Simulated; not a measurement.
# Ir, r2SCAN: a self-consistent calculation at fixed positions

Program: an electronic-structure code (development build), plane waves with its own PAW datasets. The cell matches entry 1534947 of the Crystallography Open Database, at 0.966 times its volume per atom.

## Input

Lengths are in Å, energies in eV and positions fractional. Keys for the starting density, mixing and convergence are left out.

```yaml
crystal:
  lattice:
    - [0.0, 1.92733749, 1.92733749]
    - [1.92733749, 0.0, 1.92733749]
    - [1.92733749, 1.92733749, 0.0]
  atoms:
    - { symbol: Ir, position: [0.0, 0.0, 0.0] }
kpoints:
  mp_grid: { grid: [8, 8, 8], shift: [0.0, 0.0, 0.0] }
magnetization:
  spin_polarized: false
scf:
  occupations: { method: tetrahedron }
  lower_state_search: "off"
hamiltonian:
  pseudopotentials: { kind: paw }
  xc: r2scan
basis:
  ecutwfc: 500
```

## Result

- Free energy: -11948.6828 eV per cell, -11948.6828 eV per atom (its zero depends on the PAW datasets)
- Valence electrons: 17
- k-points at the start of the run: 29
- Spin: not polarised

Electrons near each atom are the smooth valence density's integral over a sphere (radii in Å: Ir 1.40). The spheres may overlap, only waves up to 11 Å⁻¹ are summed, and the values aren't ionic charges.

| Atom | Electrons |
|---|---|
| Ir 1 | 16.19 |

Long-wave Fourier components of the smooth valence density, as its integral over the cell times exp(-iG·r), in electrons:

| h k l | d, Å | Re | Im |
|---|---|---|---|
| 0 0 1 | 2.225 | 6.78 | 0.00 |
| 0 1 0 | 2.225 | 6.78 | 0.00 |
| 1 0 0 | 2.225 | 6.78 | 0.00 |
| 1 1 1 | 2.225 | 6.78 | 0.00 |
| 0 1 1 | 1.927 | 5.29 | 0.00 |
| 1 0 1 | 1.927 | 5.29 | 0.00 |
| 1 1 0 | 1.927 | 5.29 | 0.00 |
| 0 1 -1 | 1.363 | 2.11 | 0.00 |
| 1 0 -1 | 1.363 | 2.11 | 0.00 |
| 1 1 2 | 1.363 | 2.11 | 0.00 |
| 1 -1 0 | 1.363 | 2.11 | 0.00 |
| 1 2 1 | 1.363 | 2.11 | 0.00 |
| 2 1 1 | 1.363 | 2.11 | 0.00 |
| 0 1 2 | 1.162 | 1.04 | 0.00 |

This state isn't known to be the ground state.
